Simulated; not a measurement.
# GdS, PBE: a self-consistent calculation at fixed positions

Program: an electronic-structure code (development build), plane waves with its own PAW datasets. The cell is a known structure type with other elements put in, at an estimated volume. It was generated, and needn't be a real material.

## Input

Lengths are in Å, energies in eV and positions fractional. Keys for the starting density, mixing and convergence are left out.

```yaml
crystal:
  lattice:
    - [0.0, 2.815808, 2.815808]
    - [2.815808, 0.0, 2.815808]
    - [2.815808, 2.815808, 0.0]
  atoms:
    - { symbol: Gd, position: [0.0, 0.0, 0.0] }
    - { symbol: S, position: [0.5, 0.5, 0.5] }
kpoints:
  mp_grid: { grid: [6, 6, 6], shift: [0.0, 0.0, 0.0] }
magnetization:
  spin_polarized: false
scf:
  occupations: { method: fermi_dirac, width: 0.0763 }
  lower_state_search: "off"
hamiltonian:
  pseudopotentials: { kind: paw }
  xc: pbe
basis:
  ecutwfc: 420
```

## Result

- Free energy: -10231.5910 eV per cell, -5115.7955 eV per atom (its zero depends on the PAW datasets)
- Energy extrapolated to zero smearing: -10231.3070 eV per cell
- Valence electrons: 24
- k-points at the start of the run: 16
- Spin: not polarised

Electrons near each atom are the smooth valence density's integral over a sphere (radii in Å: Gd 1.40, S 1.32). The spheres may overlap, only waves up to 11 Å⁻¹ are summed, and the values aren't ionic charges.

| Atom | Electrons |
|---|---|
| Gd 1 | 15.91 |
| S 2 | 5.46 |

Long-wave Fourier components of the smooth valence density, as its integral over the cell times exp(-iG·r), in electrons:

| h k l | d, Å | Re | Im |
|---|---|---|---|
| 0 1 0 | 3.251 | 8.23 | 0.00 |
| 1 0 0 | 3.251 | 8.23 | 0.00 |
| 0 0 1 | 3.251 | 8.23 | 0.00 |
| 1 1 1 | 3.251 | 8.23 | 0.00 |
| 0 1 1 | 2.816 | 12.4 | 0.00 |
| 1 0 1 | 2.816 | 12.4 | 0.00 |
| 1 1 0 | 2.816 | 12.4 | 0.00 |
| 1 -1 0 | 1.991 | 7.35 | 0.00 |
| 0 1 -1 | 1.991 | 7.35 | 0.00 |
| 1 0 -1 | 1.991 | 7.35 | 0.00 |
| 1 2 1 | 1.991 | 7.35 | 0.00 |
| 2 1 1 | 1.991 | 7.35 | 0.00 |
| 1 1 2 | 1.991 | 7.35 | 0.00 |
| 0 2 1 | 1.698 | 4.73 | 0.00 |

This state isn't known to be the ground state.
